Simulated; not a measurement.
# Cs2O4F8C2, PBE: a self-consistent calculation at fixed positions

Program: an electronic-structure code (development build), plane waves with its own PAW datasets. The cell is a known structure type with other elements put in, then strained and with its atoms displaced. It was generated, and needn't be a real material.

## Input

Lengths are in Å, energies in eV and positions fractional. Keys for the starting density, mixing and convergence are left out.

```yaml
crystal:
  lattice:
    - [5.501527, 0.047135, 0.02796]
    - [2.688399, 7.054573, -0.016245]
    - [0.387999, 3.698625, 6.630011]
  atoms:
    - { symbol: Cs, position: [0.208881, 0.097362, 0.694284] }
    - { symbol: Cs, position: [0.790439, 0.904423, 0.304828] }
    - { symbol: O, position: [0.730392, 0.46801, 0.366924] }
    - { symbol: O, position: [0.261847, 0.540047, 0.634353] }
    - { symbol: O, position: [0.375538, 0.748263, 0.166454] }
    - { symbol: O, position: [0.61677, 0.250005, 0.835897] }
    - { symbol: F, position: [0.505989, 0.544343, 0.261713] }
    - { symbol: F, position: [0.486663, 0.458151, 0.739677] }
    - { symbol: F, position: [0.428285, 0.391254, 0.256494] }
    - { symbol: F, position: [0.578928, 0.60024, 0.746158] }
    - { symbol: F, position: [0.155331, 0.289244, 0.13476] }
    - { symbol: F, position: [0.844397, 0.716428, 0.86395] }
    - { symbol: F, position: [0.944959, 0.321471, 0.02938] }
    - { symbol: F, position: [0.048168, 0.680281, 0.977737] }
    - { symbol: C, position: [0.19554, 0.464963, 0.119622] }
    - { symbol: C, position: [0.797442, 0.530532, 0.885298] }
kpoints:
  mp_grid: { grid: [4, 3, 3], shift: [0.0, 0.5, 0.5] }
magnetization:
  spin_polarized: false
scf:
  occupations: { method: fermi_dirac }
  lower_state_search: "off"
hamiltonian:
  pseudopotentials: { kind: paw }
  xc: pbe
basis:
  ecutwfc: 420
```

## Result

- Free energy: -20514.0329 eV per cell, -1282.1271 eV per atom (its zero depends on the PAW datasets)
- Energy extrapolated to zero smearing: -20513.9969 eV per cell
- Valence electrons: 106
- k-points at the start of the run: 19
- Spin: not polarised

Electrons near each atom are the smooth valence density's integral over a sphere (radii in Å: Cs 1.40, O 0.95, F 0.96, C 1.06). The spheres may overlap, only waves up to 11 Å⁻¹ are summed, and the values aren't ionic charges.

| Atom | Electrons |
|---|---|
| Cs 1 | 6.68 |
| Cs 2 | 6.69 |
| O 3 | 5.90 |
| O 4 | 5.91 |
| O 5 | 5.96 |
| O 6 | 5.89 |
| F 7 | 7.65 |
| F 8 | 7.65 |
| F 9 | 7.06 |
| F 10 | 7.13 |
| F 11 | 7.24 |
| F 12 | 7.18 |
| F 13 | 7.22 |
| F 14 | 7.20 |
| C 15 | 4.78 |
| C 16 | 4.74 |

Long-wave Fourier components of the smooth valence density, as its integral over the cell times exp(-iG·r), in electrons:

| h k l | d, Å | Re | Im |
|---|---|---|---|
| 0 0 1 | 6.644 | 18.9 | -0.38 |
| 0 1 1 | 6.273 | -9.30 | 0.03 |
| 0 1 0 | 6.156 | -38.0 | 0.03 |
| 1 0 0 | 5.077 | -8.73 | 0.09 |
| 1 1 0 | 4.952 | 7.65 | 0.52 |
| 1 1 1 | 4.571 | -8.59 | 0.02 |
| 1 0 -1 | 4.328 | 18.8 | 0.40 |
| 1 0 1 | 3.792 | 8.23 | 0.22 |
| 0 1 2 | 3.786 | 2.89 | 0.28 |
| 0 1 -1 | 3.709 | -1.48 | -0.26 |
| 1 2 1 | 3.558 | 20.0 | -0.46 |
| 1 1 -1 | 3.558 | -7.87 | 0.19 |
| 1 -1 -1 | 3.523 | -23.6 | -0.59 |
| 0 2 1 | 3.515 | -0.78 | 1.01 |

This state isn't known to be the ground state.
